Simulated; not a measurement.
# NBiCa3, r2SCAN: a self-consistent calculation at fixed positions

Program: an electronic-structure code (development build), plane waves with its own PAW datasets. The cell is a known structure type with other elements put in, at an estimated volume, with no exact symmetry. It was generated, and needn't be a real material.

## Input

Lengths are in Å, energies in eV and positions fractional. Keys for the starting density, mixing and convergence are left out.

```yaml
crystal:
  lattice:
    - [4.82076136, 0.0705861, 0.10922361]
    - [0.0705861, 4.87456559, -0.05291873]
    - [0.10922361, -0.05291873, 5.0397784]
  atoms:
    - { symbol: "N", position: [0.544133, 0.528054, 0.473002] }
    - { symbol: Bi, position: [0.946843, 0.991265, 0.040565] }
    - { symbol: Ca, position: [0.051372, 0.515155, 0.500376] }
    - { symbol: Ca, position: [0.425605, 0.01826, 0.490768] }
    - { symbol: Ca, position: [0.501308, 0.494326, 0.964103] }
kpoints:
  mp_grid: { grid: [4, 4, 4], shift: [0.0, 0.5, 0.0] }
magnetization:
  spin_polarized: false
scf:
  occupations: { method: methfessel_paxton, width: 0.1227 }
  lower_state_search: "off"
hamiltonian:
  pseudopotentials: { kind: paw }
  xc: r2scan
basis:
  ecutwfc: 500
```

## Result

- Free energy: -18265.7586 eV per cell, -3653.1517 eV per atom (its zero depends on the PAW datasets)
- Energy extrapolated to zero smearing: -18265.7586 eV per cell
- Valence electrons: 50
- k-points at the start of the run: 32
- Spin: not polarised

Electrons near each atom are the smooth valence density's integral over a sphere (radii in Å: N 1.02, Bi 1.40, Ca 1.40). The spheres may overlap, only waves up to 11 Å⁻¹ are summed, and the values aren't ionic charges.

| Atom | Electrons |
|---|---|
| N 1 | 4.74 |
| Bi 2 | 13.02 |
| Ca 3 | 8.56 |
| Ca 4 | 8.51 |
| Ca 5 | 8.48 |

Long-wave Fourier components of the smooth valence density, as the integral over the cell of the density times exp(-iG·r), in electrons:

| h k l | d, Å | Re | Im |
|---|---|---|---|
| 0 0 1 | 5.035 | -1.08 | -2.49 |
| 0 1 0 | 4.872 | -0.60 | 1.05 |
| 1 0 0 | 4.816 | -0.68 | -0.69 |
| 1 0 1 | 3.561 | 6.76 | 4.16 |
| 0 1 -1 | 3.541 | 6.67 | 3.17 |
| 1 1 0 | 3.477 | 6.86 | 2.27 |
| 0 1 1 | 3.463 | 6.99 | -3.73 |
| 1 0 -1 | 3.405 | 4.94 | 9.12 |
| 1 -1 0 | 3.375 | 7.57 | -0.19 |
| 1 1 1 | 2.883 | 19.4 | 3.28 |
| 1 -1 1 | 2.866 | 19.0 | 2.92 |
| 1 1 -1 | 2.840 | 18.4 | 4.73 |
| 1 -1 -1 | 2.745 | 17.5 | 4.51 |
| 0 0 2 | 2.518 | 22.1 | 0.50 |

This state isn't known to be the ground state.
